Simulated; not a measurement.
# O4Ba2K2Na4, a composed functional: a self-consistent calculation at fixed positions

Program: an electronic-structure code (development build), plane waves with its own PAW datasets. The cell is a known structure type with other elements put in, at an estimated volume. It was generated, and needn't be a real material.

## Input

Lengths are in Å, energies in eV and positions fractional. Keys for the starting density, mixing and convergence are left out.

```yaml
crystal:
  lattice:
    - [10.800702, 0.0, 0.0]
    - [0.0, 5.762621, 0.0]
    - [0.0, 0.0, 4.212442]
  atoms:
    - { symbol: O, position: [0.1442, 0.753, 0.0] }
    - { symbol: O, position: [0.8558, 0.247, 0.0] }
    - { symbol: O, position: [0.6442, 0.747, 0.5] }
    - { symbol: O, position: [0.3558, 0.253, 0.5] }
    - { symbol: Ba, position: [0.0, 0.0, 0.0] }
    - { symbol: Ba, position: [0.5, 0.5, 0.5] }
    - { symbol: K, position: [0.0, 0.5, 0.5] }
    - { symbol: K, position: [0.5, 0.0, 0.0] }
    - { symbol: Na, position: [0.2648, 0.3996, 0.0] }
    - { symbol: Na, position: [0.7352, 0.6004, 0.0] }
    - { symbol: Na, position: [0.7648, 0.1004, 0.5] }
    - { symbol: Na, position: [0.2352, 0.8996, 0.5] }
kpoints:
  mp_grid: { grid: [2, 3, 4], shift: [0.0, 0.0, 0.5] }
magnetization:
  spin_polarized: false
scf:
  occupations: { method: fermi_dirac, width: 0.0263 }
  lower_state_search: "off"
hamiltonian:
  pseudopotentials: { kind: paw }
  xc:
    exchange: { pbe: { weight: 1.0, kappa: 1.133, mu: 0.1975 } }
    correlation: lda
basis:
  ecutwfc: 420
```

## Result

- Free energy: -23388.4010 eV per cell, -1949.0334 eV per atom (its zero depends on the PAW datasets)
- Energy extrapolated to zero smearing: -23388.4010 eV per cell
- Valence electrons: 98
- k-points at the start of the run: 8
- Spin: not polarised

Electrons near each atom are the smooth valence density's integral over a sphere (radii in Å: O 0.95, Ba 1.40, K 1.40, Na 1.40). The spheres may overlap, only waves up to 11 Å⁻¹ are summed, and the values aren't ionic charges.

| Atom | Electrons |
|---|---|
| O 1 | 5.67 |
| O 2 | 5.67 |
| O 3 | 5.67 |
| O 4 | 5.67 |
| Ba 5 | 7.84 |
| Ba 6 | 7.84 |
| K 7 | 7.87 |
| K 8 | 7.87 |
| Na 9 | 8.33 |
| Na 10 | 8.33 |
| Na 11 | 8.33 |
| Na 12 | 8.33 |

Long-wave Fourier components of the smooth valence density, as its integral over the cell times exp(-iG·r), in electrons:

| h k l | d, Å | Re | Im |
|---|---|---|---|
| 2 0 0 | 5.400 | -8.47 | 0.00 |
| 1 1 0 | 5.084 | 2.00 | 0.00 |
| 1 -1 0 | 5.084 | 2.00 | 0.00 |
| 2 1 0 | 3.941 | 24.3 | 0.00 |
| 2 -1 0 | 3.941 | -24.3 | 0.00 |
| 1 0 1 | 3.925 | 8.34 | 0.00 |
| 1 0 -1 | 3.925 | 8.34 | 0.00 |
| 0 1 1 | 3.401 | -2.61 | 0.00 |
| 0 1 -1 | 3.401 | -2.61 | 0.00 |
| 1 1 1 | 3.244 | -0.58 | 0.00 |
| 1 1 -1 | 3.244 | -0.58 | 0.00 |
| 1 -1 1 | 3.244 | 0.58 | 0.00 |
| 1 -1 -1 | 3.244 | 0.58 | 0.00 |
| 3 1 0 | 3.053 | -9.21 | 0.00 |

This state isn't known to be the ground state.
